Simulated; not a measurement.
# SnSe4Cu2Zn, PBE with spin-orbit coupling: a self-consistent calculation at fixed positions

Program: an electronic-structure code (development build), plane waves with its own PAW datasets. The cell is strained, with displaced atoms. It was generated, and needn't be a real material.

## Input

Lengths are in Å, energies in eV and positions fractional. Keys for the starting density, mixing and convergence are left out.

```yaml
crystal:
  lattice:
    - [-0.035698, 5.681004, 0.073661]
    - [5.789187, -0.035698, -0.035392]
    - [2.912016, 2.749241, -5.75335]
  atoms:
    - { symbol: Sn, position: [0.51602, 0.498643, 0.002337] }
    - { symbol: Se, position: [0.639476, 0.618363, 0.269973] }
    - { symbol: Se, position: [0.346359, 0.88139, 0.738969] }
    - { symbol: Se, position: [0.106531, 0.116191, 0.250445] }
    - { symbol: Se, position: [0.911816, 0.361177, 0.73227] }
    - { symbol: Cu, position: [0.740468, 0.246901, 0.49564], spin: 1, spin_axis: [0.41541, 0.39219, -0.82074] }
    - { symbol: Cu, position: [0.261426, 0.776737, 0.485009], spin: 1, spin_axis: [0.41541, 0.39219, -0.82074] }
    - { symbol: Zn, position: [0.988802, 0.006279, 0.008289] }
kpoints:
  mp_grid: { grid: [4, 4, 3], shift: [0.5, 0.5, 0.5] }
magnetization:
  noncollinear: true
  spin_orbit: true
scf:
  occupations: { method: fermi_dirac }
hamiltonian:
  pseudopotentials: { kind: paw_fr }
  xc: pbe
basis:
  ecutwfc: 420
```

## Result

- Free energy: -44476.2438 eV per cell, -5559.5305 eV per atom (its zero depends on the PAW datasets)
- Energy extrapolated to zero smearing: -44476.2237 eV per cell
- Valence electrons: 128
- k-points at the start of the run: 48
- Spin: spinor wavefunctions, with every site's spin moment under 0.01 μB

Electrons near each atom are the smooth valence density's integral over a sphere (radii in Å: Sn 1.40, Se 1.40, Cu 1.40, Zn 1.40). The spheres may overlap, only waves up to 11 Å⁻¹ are summed, and the values aren't ionic charges.

| Atom | Electrons |
|---|---|
| Sn 1 | 12.18 |
| Se 2 | 15.15 |
| Se 3 | 15.09 |
| Se 4 | 15.14 |
| Se 5 | 15.09 |
| Cu 6 | 18.53 |
| Cu 7 | 18.57 |
| Zn 8 | 11.44 |

Long-wave Fourier components of the smooth valence density, as its integral over the cell times exp(-iG·r), in electrons:

| h k l | d, Å | Re | Im |
|---|---|---|---|
| 0 0 1 | 5.771 | -17.0 | -2.82 |
| 0 1 1 | 5.199 | -0.16 | -0.37 |
| 0 1 0 | 5.150 | 3.80 | -1.82 |
| 1 0 0 | 5.148 | 2.86 | -0.20 |
| 1 0 1 | 5.045 | 6.77 | 1.94 |
| 1 -1 0 | 4.079 | -12.2 | -1.96 |
| 1 1 1 | 4.029 | -12.7 | 1.66 |
| 1 -1 -1 | 3.374 | 50.7 | 46.4 |
| 1 1 0 | 3.319 | 48.8 | -48.8 |
| 1 -1 1 | 3.290 | 46.1 | -41.6 |
| 1 1 2 | 3.289 | 45.0 | 44.5 |
| 1 0 -1 | 3.224 | -1.57 | -0.93 |
| 0 1 2 | 3.222 | -3.26 | -1.62 |
| 0 1 -1 | 3.187 | -3.31 | -0.98 |

This state isn't known to be the ground state.
